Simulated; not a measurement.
# BP, r2SCAN: a self-consistent calculation at fixed positions

Program: an electronic-structure code (development build), plane waves with its own PAW datasets. The cell is a known structure type with other elements put in, at an estimated volume. It was generated, and needn't be a real material.

## Input

Lengths are in Å, energies in eV and positions fractional. Keys for the starting density, mixing and convergence are left out.

```yaml
crystal:
  lattice:
    - [0.0, 2.261239, 2.261239]
    - [2.261239, 0.0, 2.261239]
    - [2.261239, 2.261239, 0.0]
  atoms:
    - { symbol: B, position: [0.0, 0.0, 0.0] }
    - { symbol: P, position: [0.25, 0.25, 0.25] }
kpoints:
  mp_grid: { grid: [7, 7, 7], shift: [0.0, 0.0, 0.0] }
magnetization:
  spin_polarized: false
scf:
  occupations: { method: methfessel_paxton, width: 0.0985 }
  lower_state_search: "off"
hamiltonian:
  pseudopotentials: { kind: paw }
  xc: r2scan
basis:
  ecutwfc: 500
```

## Result

- Free energy: -916.6803 eV per cell, -458.3402 eV per atom (its zero depends on the PAW datasets)
- Energy extrapolated to zero smearing: -916.6803 eV per cell
- Valence electrons: 8
- k-points at the start of the run: 20
- Spin: not polarised

Electrons near each atom are the smooth valence density's integral over a sphere (radii in Å: B 1.15, P 1.39). The spheres may overlap, only waves up to 11 Å⁻¹ are summed, and the values aren't ionic charges.

| Atom | Electrons |
|---|---|
| B 1 | 3.33 |
| P 2 | 5.25 |

Long-wave Fourier components of the smooth valence density, as its integral over the cell times exp(-iG·r), in electrons:

| h k l | d, Å | Re | Im |
|---|---|---|---|
| 0 0 1 | 2.611 | 1.19 | -1.26 |
| 0 1 0 | 2.611 | 1.19 | -1.26 |
| 1 0 0 | 2.611 | 1.19 | -1.26 |
| 1 1 1 | 2.611 | 1.19 | 1.26 |
| 0 1 1 | 2.261 | 0.05 | 0.00 |
| 1 0 1 | 2.261 | 0.05 | 0.00 |
| 1 1 0 | 2.261 | 0.05 | 0.00 |
| 0 1 2 | 1.364 | -0.11 | -0.28 |
| 0 2 1 | 1.364 | -0.11 | -0.28 |
| 1 0 2 | 1.364 | -0.11 | -0.28 |
| 1 1 -1 | 1.364 | -0.11 | 0.28 |
| 1 2 0 | 1.364 | -0.11 | -0.28 |
| 1 2 2 | 1.364 | -0.11 | 0.28 |
| 1 -1 1 | 1.364 | -0.11 | 0.28 |

This state isn't known to be the ground state.
